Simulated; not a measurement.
# CoBr2, PBE: a self-consistent calculation at fixed positions

Program: an electronic-structure code (development build), plane waves with its own PAW datasets. The cell matches entry 9016149 of the Crystallography Open Database, at 1.015 times its volume per atom.

## Input

Lengths are in Å, energies in eV and positions fractional. Keys for the starting density, mixing and convergence are left out.

```yaml
crystal:
  lattice:
    - [1.873305, 3.244656, 0.0]
    - [-1.873305, 3.244656, 0.0]
    - [0.0, 0.0, 6.199794]
  atoms:
    - { symbol: Co, position: [0.0, 0.0, 0.0] }
    - { symbol: Br, position: [0.33333, 0.33334, 0.25] }
    - { symbol: Br, position: [0.66667, 0.66666, 0.75] }
kpoints:
  mp_grid: { grid: [6, 6, 3], shift: [0.0, 0.0, 0.5] }
magnetization:
  spin_polarized: false
scf:
  occupations: { method: fermi_dirac }
  lower_state_search: "off"
hamiltonian:
  pseudopotentials: { kind: paw }
  xc: pbe
basis:
  ecutwfc: 420
```

## Result

- Free energy: -10692.5645 eV per cell, -3564.1882 eV per atom (its zero depends on the PAW datasets)
- Energy extrapolated to zero smearing: -10692.4710 eV per cell
- Valence electrons: 31
- k-points at the start of the run: 17
- Spin: not polarised

Electrons near each atom are the smooth valence density's integral over a sphere (radii in Å: Co 1.39, Br 1.40). The spheres may overlap, only waves up to 11 Å⁻¹ are summed, and the values aren't ionic charges.

| Atom | Electrons |
|---|---|
| Co 1 | 16.11 |
| Br 2 | 6.01 |
| Br 3 | 6.01 |

Long-wave Fourier components of the smooth valence density, as its integral over the cell times exp(-iG·r), in electrons:

| h k l | d, Å | Re | Im |
|---|---|---|---|
| 0 0 1 | 6.200 | 15.6 | 0.00 |
| 0 1 0 | 3.245 | 9.77 | 0.00 |
| 1 1 0 | 3.245 | 9.77 | 0.00 |
| 1 0 0 | 3.245 | 9.77 | 0.00 |
| 0 0 2 | 3.100 | 6.77 | 0.00 |
| 0 1 1 | 2.875 | 7.75 | 0.00 |
| 0 1 -1 | 2.875 | 16.7 | 0.00 |
| 1 1 1 | 2.875 | 16.7 | 0.00 |
| 1 1 -1 | 2.875 | 7.75 | 0.00 |
| 1 0 1 | 2.875 | 7.75 | 0.00 |
| 1 0 -1 | 2.875 | 16.7 | 0.00 |
| 0 1 2 | 2.241 | 11.8 | 0.00 |
| 0 1 -2 | 2.241 | 11.8 | 0.00 |
| 1 1 2 | 2.241 | 11.8 | 0.00 |

This state isn't known to be the ground state.
